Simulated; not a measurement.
# RhFe, r2SCAN0: a self-consistent calculation at fixed positions

Program: an electronic-structure code (development build), plane waves with its own PAW datasets. The cell matches entry 1541194 of the Crystallography Open Database, at 1.008 times its volume per atom.

## Input

Lengths are in Å, energies in eV and positions fractional. Keys for the starting density, mixing and convergence are left out.

```yaml
crystal:
  lattice:
    - [3.000574, 0.0, 0.0]
    - [0.0, 3.000574, 0.0]
    - [0.0, 0.0, 3.000574]
  atoms:
    - { symbol: Rh, position: [0.5, 0.5, 0.5], spin: 1.0 }
    - { symbol: Fe, position: [0.0, 0.0, 0.0], spin: -4.0 }
kpoints:
  mp_grid: { grid: [4, 4, 4], shift: [0, 0, 0] }
magnetization:
  spin_polarized: true
scf:
  occupations: { method: methfessel_paxton, width: 0.0231 }
hamiltonian:
  pseudopotentials: { kind: paw }
  xc: r2scan0
basis:
  ecutwfc: 500
```

## Result

The hybrid ran on the mesh above. Its free energy and density were then corrected to a 6×6×6 mesh, by adding the change that an r2SCAN run showed between the two meshes.

- Free energy: -10898.7139 eV per cell, -5449.3569 eV per atom (its zero depends on the PAW datasets)
- Valence electrons: 33
- Spin: collinear
- Total spin moment of the cell: about -5.0 μB

Electrons near each atom are the smooth valence density's integral over a sphere (radii in Å: Rh 1.40, Fe 1.40). The spheres may overlap, only waves up to 11 Å⁻¹ are summed, and the values aren't ionic charges. The spin moments are the program's own, from other spheres that don't overlap.

| Atom | Electrons | Spin moment, μB |
|---|---|---|
| Rh 1 | 16.50 | -1.27 |
| Fe 2 | 15.53 | -3.85 |

Long-wave Fourier components of the smooth valence density, as its integral over the cell times exp(-iG·r), in electrons:

| h k l | d, Å | Re | Im |
|---|---|---|---|
| 0 0 1 | 3.001 | 0.52 | 0.00 |
| 0 1 0 | 3.001 | 0.54 | 0.00 |
| 1 0 0 | 3.001 | 0.54 | 0.00 |
| 0 1 1 | 2.122 | 16.0 | 0.00 |
| 0 1 -1 | 2.122 | 16.0 | 0.00 |
| 1 0 1 | 2.122 | 16.0 | 0.00 |
| 1 0 -1 | 2.122 | 16.0 | 0.00 |
| 1 1 0 | 2.122 | 16.0 | 0.00 |
| 1 -1 0 | 2.122 | 16.0 | 0.00 |
| 1 1 1 | 1.732 | 1.98 | 0.00 |
| 1 1 -1 | 1.732 | 1.98 | 0.00 |
| 1 -1 1 | 1.732 | 1.98 | 0.00 |
| 1 -1 -1 | 1.732 | 1.98 | 0.00 |
| 0 0 2 | 1.500 | 9.70 | 0.00 |

This state isn't known to be the ground state.
